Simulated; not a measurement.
# Ca2V2Ga4, r2SCAN with spin-orbit coupling: a self-consistent calculation at fixed positions

Program: an electronic-structure code (development build), plane waves with its own PAW datasets. The cell is a known structure type with other elements put in, at an estimated volume. It was generated, and needn't be a real material.

## Input

Lengths are in Å, energies in eV and positions fractional. Keys for the starting density, mixing and convergence are left out.

```yaml
crystal:
  lattice:
    - [4.106116, 0.0, 0.0]
    - [2.053058, -5.243651, 0.0]
    - [0.0, 0.0, -7.042062]
  atoms:
    - { symbol: Ca, position: [0.4421, 0.1158, 0.25] }
    - { symbol: Ca, position: [0.5579, 0.8842, 0.75] }
    - { symbol: V, position: [0.2814, 0.4372, 0.75], spin: 2, spin_axis: [0.0, 0.0, -1.0] }
    - { symbol: V, position: [0.7186, 0.5628, 0.25], spin: 2, spin_axis: [0.0, 0.0, -1.0] }
    - { symbol: Ga, position: [0.1608, 0.6784, 0.4432] }
    - { symbol: Ga, position: [0.8392, 0.3216, 0.9432] }
    - { symbol: Ga, position: [0.8392, 0.3216, 0.5568] }
    - { symbol: Ga, position: [0.1608, 0.6784, 0.0568] }
kpoints:
  mp_grid: { grid: [5, 4, 3], shift: [0.5, 0.0, 0.5] }
magnetization:
  noncollinear: true
  spin_orbit: true
scf:
  occupations: { method: gaussian, width: 0.149 }
hamiltonian:
  pseudopotentials: { kind: paw_fr }
  xc: r2scan
basis:
  ecutwfc: 500
```

## Result

- Free energy: -24626.5981 eV per cell, -3078.3248 eV per atom (its zero depends on the PAW datasets)
- Energy extrapolated to zero smearing: -24626.5782 eV per cell
- Valence electrons: 98
- k-points at the start of the run: 22
- Spin: spinor wavefunctions
- Total spin moment of the cell: about (0.0, 0.0, -6.5) μB

Electrons near each atom are the smooth valence density's integral over a sphere (radii in Å: Ca 1.40, V 1.40, Ga 1.40). The spheres may overlap, only waves up to 11 Å⁻¹ are summed, and the values aren't ionic charges. The spin moments are the program's own, under a smooth weight round each atom that overlaps its neighbours', so an atom can show some of a neighbour's spin and they needn't add up to the total.

| Atom | Electrons | Spin moment (x, y, z), μB |
|---|---|---|
| Ca 1 | 8.52 | 0.00, 0.00, -0.10 |
| Ca 2 | 8.52 | 0.00, 0.00, -0.10 |
| V 3 | 12.39 | 0.00, 0.00, -2.29 |
| V 4 | 12.39 | 0.00, 0.00, -2.29 |
| Ga 5 | 12.23 | 0.00, 0.00, -0.07 |
| Ga 6 | 12.23 | 0.00, 0.00, -0.07 |
| Ga 7 | 12.23 | 0.00, 0.00, -0.07 |
| Ga 8 | 12.23 | 0.00, 0.00, -0.07 |

Long-wave Fourier components of the smooth valence density, as its integral over the cell times exp(-iG·r), in electrons:

| h k l | d, Å | Re | Im |
|---|---|---|---|
| 0 1 0 | 5.244 | -28.4 | 0.00 |
| 0 1 1 | 4.206 | 11.7 | 0.00 |
| 0 1 -1 | 4.206 | -11.7 | 0.00 |
| 1 0 0 | 3.824 | 5.49 | 0.00 |
| 1 1 0 | 3.824 | 5.49 | 0.00 |
| 0 0 2 | 3.521 | -1.33 | 0.00 |
| 1 0 1 | 3.360 | 1.97 | 0.00 |
| 1 0 -1 | 3.360 | -1.97 | 0.00 |
| 1 1 1 | 3.360 | -1.97 | 0.00 |
| 1 1 -1 | 3.360 | 1.97 | 0.00 |
| 0 1 2 | 2.923 | -4.84 | 0.00 |
| 0 1 -2 | 2.923 | -4.84 | 0.00 |
| 1 2 0 | 2.662 | -29.8 | 0.00 |
| 1 -1 0 | 2.662 | -29.8 | 0.00 |

This state isn't known to be the ground state.
